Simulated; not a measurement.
# Co4Rh4As4, a composed functional: a self-consistent calculation at fixed positions

Program: an electronic-structure code (development build), plane waves with its own PAW datasets. The cell matches entry 1008977 of the Crystallography Open Database, at 0.973 times its volume per atom.

## Input

Lengths are in Å, energies in eV and positions fractional. Keys for the starting density, mixing and convergence are left out.

```yaml
crystal:
  lattice:
    - [5.864993, 0.0, 0.0]
    - [0.0, 3.712447, 0.0]
    - [0.0, 0.0, 6.966041]
  atoms:
    - { symbol: Co, position: [0.86, 0.25, 0.06] }
    - { symbol: Co, position: [0.64, 0.75, 0.56] }
    - { symbol: Co, position: [0.36, 0.25, 0.44] }
    - { symbol: Co, position: [0.14, 0.75, 0.94] }
    - { symbol: Rh, position: [0.97, 0.25, 0.677] }
    - { symbol: Rh, position: [0.53, 0.75, 0.177] }
    - { symbol: Rh, position: [0.47, 0.25, 0.823] }
    - { symbol: Rh, position: [0.03, 0.75, 0.323] }
    - { symbol: As, position: [0.247, 0.25, 0.121] }
    - { symbol: As, position: [0.253, 0.75, 0.621] }
    - { symbol: As, position: [0.747, 0.25, 0.379] }
    - { symbol: As, position: [0.753, 0.75, 0.879] }
kpoints:
  mp_grid: { grid: [3, 5, 3], shift: [0.5, 0.0, 0.0] }
magnetization:
  spin_polarized: false
scf:
  occupations: { method: cold, width: 0.0244 }
  lower_state_search: "off"
hamiltonian:
  pseudopotentials: { kind: paw }
  xc: { exchange: { pbe: 0.11, b88: 0.89 }, correlation: pbesol }
basis:
  ecutwfc: 420
```

## Result

- Free energy: -65747.4617 eV per cell, -5478.9551 eV per atom (its zero depends on the PAW datasets)
- Energy extrapolated to zero smearing: -65747.4621 eV per cell
- Valence electrons: 196
- k-points at the start of the run: 12
- Spin: not polarised

Electrons near each atom are the smooth valence density's integral over a sphere (radii in Å: Co 1.39, Rh 1.40, As 1.40). The spheres may overlap, only waves up to 11 Å⁻¹ are summed, and the values aren't ionic charges.

| Atom | Electrons |
|---|---|
| Co 1 | 17.28 |
| Co 2 | 17.28 |
| Co 3 | 17.28 |
| Co 4 | 17.28 |
| Rh 5 | 16.43 |
| Rh 6 | 16.43 |
| Rh 7 | 16.43 |
| Rh 8 | 16.43 |
| As 9 | 14.77 |
| As 10 | 14.77 |
| As 11 | 14.77 |
| As 12 | 14.77 |

Long-wave Fourier components of the smooth valence density, as its integral over the cell times exp(-iG·r), in electrons:

| h k l | d, Å | Re | Im |
|---|---|---|---|
| 1 0 1 | 4.487 | 11.8 | 0.00 |
| 1 0 -1 | 4.487 | 11.8 | 0.00 |
| 0 0 2 | 3.483 | 12.6 | 0.00 |
| 0 1 1 | 3.276 | -7.42 | 0.00 |
| 0 1 -1 | 3.276 | 7.42 | 0.00 |
| 1 0 2 | 2.995 | -6.93 | 0.00 |
| 1 0 -2 | 2.995 | 6.93 | 0.00 |
| 2 0 0 | 2.933 | -9.57 | 0.00 |
| 1 1 1 | 2.860 | 3.77 | 0.00 |
| 1 1 -1 | 2.860 | 3.77 | 0.00 |
| 1 -1 1 | 2.860 | -3.77 | 0.00 |
| 1 -1 -1 | 2.860 | -3.77 | 0.00 |
| 2 0 1 | 2.703 | 3.43 | 0.00 |
| 2 0 -1 | 2.703 | -3.43 | 0.00 |

This state isn't known to be the ground state.
